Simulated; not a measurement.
# Pt2Co2Cl, PBE: a self-consistent calculation at fixed positions

Program: an electronic-structure code (development build), plane waves with its own PAW datasets. The cell is a crystal's, with a point defect. It was generated, and needn't be a real material.

## Input

Lengths are in Å, energies in eV and positions fractional. Keys for the starting density, mixing and convergence are left out.

```yaml
crystal:
  lattice:
    - [3.182599, -0.004914, -4.342292]
    - [-0.007342, 3.171873, -0.001773]
    - [3.17489, -0.00977, 4.336661]
  atoms:
    - { symbol: Pt, position: [0.987688, 0.487939, 0.482658] }
    - { symbol: Pt, position: [0.48091, 0.488997, 0.992743] }
    - { symbol: Co, position: [0.010018, 0.992946, 0.00954] }
    - { symbol: Co, position: [0.49843, 0.008546, 0.519977] }
    - { symbol: Cl, position: [0.216497, 0.421372, 0.165947] }
kpoints:
  mp_grid: { grid: [4, 6, 4], shift: [0.0, 0.0, 0.0] }
magnetization:
  spin_polarized: false
scf:
  occupations: { method: fermi_dirac }
  lower_state_search: "off"
hamiltonian:
  pseudopotentials: { kind: paw }
  xc: pbe
basis:
  ecutwfc: 420
```

## Result

- Free energy: -36370.3069 eV per cell, -7274.0614 eV per atom (its zero depends on the PAW datasets)
- Energy extrapolated to zero smearing: -36370.1412 eV per cell
- Valence electrons: 77
- k-points at the start of the run: 52
- Spin: not polarised

Electrons near each atom are the smooth valence density's integral over a sphere (radii in Å: Pt 1.40, Co 1.39, Cl 1.28). The spheres may overlap, only waves up to 11 Å⁻¹ are summed, and the values aren't ionic charges.

| Atom | Electrons |
|---|---|
| Pt 1 | 16.71 |
| Pt 2 | 17.22 |
| Co 3 | 17.33 |
| Co 4 | 16.06 |
| Cl 5 | 7.71 |

Long-wave Fourier components of the smooth valence density, as its integral over the cell times exp(-iG·r), in electrons:

| h k l | d, Å | Re | Im |
|---|---|---|---|
| 1 0 0 | 5.133 | 1.21 | -6.96 |
| 0 0 1 | 5.124 | 2.83 | -4.56 |
| 1 0 -1 | 4.340 | 5.54 | -0.22 |
| 1 0 1 | 3.179 | 0.59 | -9.65 |
| 0 1 0 | 3.172 | 0.01 | -3.58 |
| 0 1 -1 | 2.702 | -0.06 | -3.08 |
| 1 -1 0 | 2.702 | 0.78 | 1.24 |
| 1 1 0 | 2.695 | -1.86 | 2.79 |
| 0 1 1 | 2.692 | -2.26 | 4.01 |
| 2 0 -1 | 2.635 | -0.29 | -3.76 |
| 1 0 -2 | 2.631 | 2.37 | -2.24 |
| 2 0 0 | 2.567 | 38.5 | 1.24 |
| 0 0 2 | 2.562 | 39.3 | -3.88 |
| 1 1 -1 | 2.562 | 38.6 | 2.64 |

This state isn't known to be the ground state.
